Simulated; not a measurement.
# K2O10Be2C2, PBE: a self-consistent calculation at fixed positions

Program: an electronic-structure code (development build), plane waves with its own PAW datasets. The cell is a known structure type with other elements put in, then strained and with its atoms displaced. It was generated, and needn't be a real material.

## Input

Lengths are in Å, energies in eV and positions fractional. Keys for the starting density, mixing and convergence are left out.

```yaml
crystal:
  lattice:
    - [2.242247, 4.025411, -0.111833]
    - [-2.498665, 4.173454, -0.098248]
    - [-0.027753, -0.247793, 9.810999]
  atoms:
    - { symbol: K, position: [0.000483, 0.997476, 0.999393] }
    - { symbol: K, position: [0.007545, 6.0e-06, 0.500237] }
    - { symbol: O, position: [0.336932, 0.333322, 0.435161] }
    - { symbol: O, position: [0.67282, 0.6761, 0.937007] }
    - { symbol: O, position: [0.325133, 0.335866, 0.066352] }
    - { symbol: O, position: [0.66892, 0.659226, 0.561821] }
    - { symbol: Be, position: [0.335716, 0.328435, 0.247643] }
    - { symbol: Be, position: [0.671386, 0.668803, 0.751787] }
    - { symbol: O, position: [0.813684, 0.812633, 0.246146] }
    - { symbol: O, position: [0.193643, 0.621918, 0.75388] }
    - { symbol: O, position: [0.382373, 0.80845, 0.250576] }
    - { symbol: O, position: [0.194806, 0.176483, 0.745628] }
    - { symbol: O, position: [0.803516, 0.386078, 0.247788] }
    - { symbol: O, position: [0.62182, 0.196804, 0.750117] }
    - { symbol: C, position: [0.66581, 0.665709, 0.250536] }
    - { symbol: C, position: [0.338693, 0.330741, 0.748993] }
kpoints:
  mp_grid: { grid: [5, 4, 2], shift: [0.5, 0.5, 0.5] }
magnetization:
  spin_polarized: false
scf:
  occupations: { method: fermi_dirac }
  lower_state_search: "off"
hamiltonian:
  pseudopotentials: { kind: paw }
  xc: pbe
basis:
  ecutwfc: 420
```

## Result

- Free energy: -9422.0285 eV per cell, -588.8768 eV per atom (its zero depends on the PAW datasets)
- Energy extrapolated to zero smearing: -9421.7312 eV per cell
- Valence electrons: 90
- k-points at the start of the run: 20
- Spin: not polarised

Electrons near each atom are the smooth valence density's integral over a sphere (radii in Å: K 1.40, O 0.95, Be 1.31, C 1.06). The spheres may overlap, only waves up to 11 Å⁻¹ are summed, and the values aren't ionic charges.

| Atom | Electrons |
|---|---|
| K 1 | 7.87 |
| K 2 | 7.87 |
| O 3 | 5.33 |
| O 4 | 5.34 |
| O 5 | 5.35 |
| O 6 | 5.32 |
| Be 7 | 1.90 |
| Be 8 | 1.79 |
| O 9 | 5.98 |
| O 10 | 5.96 |
| O 11 | 6.14 |
| O 12 | 5.97 |
| O 13 | 6.06 |
| O 14 | 6.14 |
| C 15 | 7.54 |
| C 16 | 7.26 |

Long-wave Fourier components of the smooth valence density, as its integral over the cell times exp(-iG·r), in electrons:

| h k l | d, Å | Re | Im |
|---|---|---|---|
| 0 0 1 | 9.801 | 0.16 | -0.17 |
| 0 0 2 | 4.901 | -11.3 | -0.41 |
| 0 1 0 | 4.213 | -0.67 | 0.40 |
| 1 1 0 | 4.089 | -0.42 | -0.28 |
| 1 0 0 | 3.990 | -0.92 | -0.18 |
| 0 1 -1 | 3.898 | -7.96 | 0.10 |
| 1 1 -1 | 3.845 | 7.15 | 0.28 |
| 0 1 1 | 3.844 | 8.34 | 1.19 |
| 1 0 -1 | 3.737 | -7.60 | 0.32 |
| 1 1 1 | 3.707 | -8.33 | 1.30 |
| 1 0 1 | 3.655 | 8.51 | 0.42 |
| 0 0 3 | 3.267 | -0.65 | -0.09 |
| 0 1 -2 | 3.225 | 7.39 | 0.00 |
| 1 1 -2 | 3.222 | 6.50 | -0.35 |

This state isn't known to be the ground state.
